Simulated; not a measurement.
# Na2Ge2Au2, a composed functional: a self-consistent calculation at fixed positions

Program: an electronic-structure code (development build), plane waves with its own PAW datasets. The cell is strained, with displaced atoms. It was generated, and needn't be a real material.

## Input

Lengths are in Å, energies in eV and positions fractional. Keys for the starting density, mixing and convergence are left out.

```yaml
crystal:
  lattice:
    - [-2.308936, 3.668587, 3.733393]
    - [4.598387, 0.019441, -0.030126]
    - [2.340758, 3.644523, -3.69158]
  atoms:
    - { symbol: Na, position: [0.593163, 0.596639, 0.429628] }
    - { symbol: Na, position: [0.224278, 0.680398, 0.819438] }
    - { symbol: Ge, position: [0.623828, 0.320198, 0.979908] }
    - { symbol: Ge, position: [0.946896, 0.322154, 0.335761] }
    - { symbol: Au, position: [0.222786, 0.014024, 0.24372] }
    - { symbol: Au, position: [0.821119, 0.991147, 0.801136] }
kpoints:
  mp_grid: { grid: [4, 5, 4], shift: [0.0, 0.5, 0.5] }
magnetization:
  spin_polarized: false
scf:
  occupations: { method: methfessel_paxton, width: 0.0251 }
  lower_state_search: "off"
hamiltonian:
  pseudopotentials: { kind: paw }
  xc:
    exchange: { pbe: { weight: 1.0, kappa: 0.745, mu: 0.2367 } }
    correlation: pbe
basis:
  ecutwfc: 420
```

## Result

- Free energy: -37929.8416 eV per cell, -6321.6403 eV per atom (its zero depends on the PAW datasets)
- Energy extrapolated to zero smearing: -37929.8415 eV per cell
- Valence electrons: 84
- k-points at the start of the run: 40
- Spin: not polarised

Electrons near each atom are the smooth valence density's integral over a sphere (radii in Å: Na 1.40, Ge 1.40, Au 1.40). The spheres may overlap, only waves up to 11 Å⁻¹ are summed, and the values aren't ionic charges.

| Atom | Electrons |
|---|---|
| Na 1 | 8.33 |
| Na 2 | 8.34 |
| Ge 3 | 12.98 |
| Ge 4 | 12.91 |
| Au 5 | 17.87 |
| Au 6 | 17.88 |

Long-wave Fourier components of the smooth valence density, as its integral over the cell times exp(-iG·r), in electrons:

| h k l | d, Å | Re | Im |
|---|---|---|---|
| 1 0 0 | 5.230 | 7.18 | 7.72 |
| 0 0 1 | 5.169 | 7.68 | -5.89 |
| 1 -1 -1 | 3.929 | 12.4 | -9.81 |
| 0 1 1 | 3.908 | -6.53 | -2.96 |
| 0 1 0 | 3.881 | 9.56 | -9.48 |
| 1 -1 0 | 3.877 | -0.74 | -1.76 |
| 1 0 -1 | 3.697 | 10.1 | 5.20 |
| 1 0 1 | 3.656 | -19.9 | -0.33 |
| 2 -1 -1 | 2.700 | 29.0 | -10.7 |
| 1 -1 -2 | 2.693 | 12.5 | -6.23 |
| 1 1 1 | 2.679 | -23.1 | 25.7 |
| 1 1 0 | 2.679 | 19.7 | -8.89 |
| 0 1 2 | 2.678 | -20.6 | -10.1 |
| 2 -1 0 | 2.675 | -20.2 | 21.6 |

This state isn't known to be the ground state.
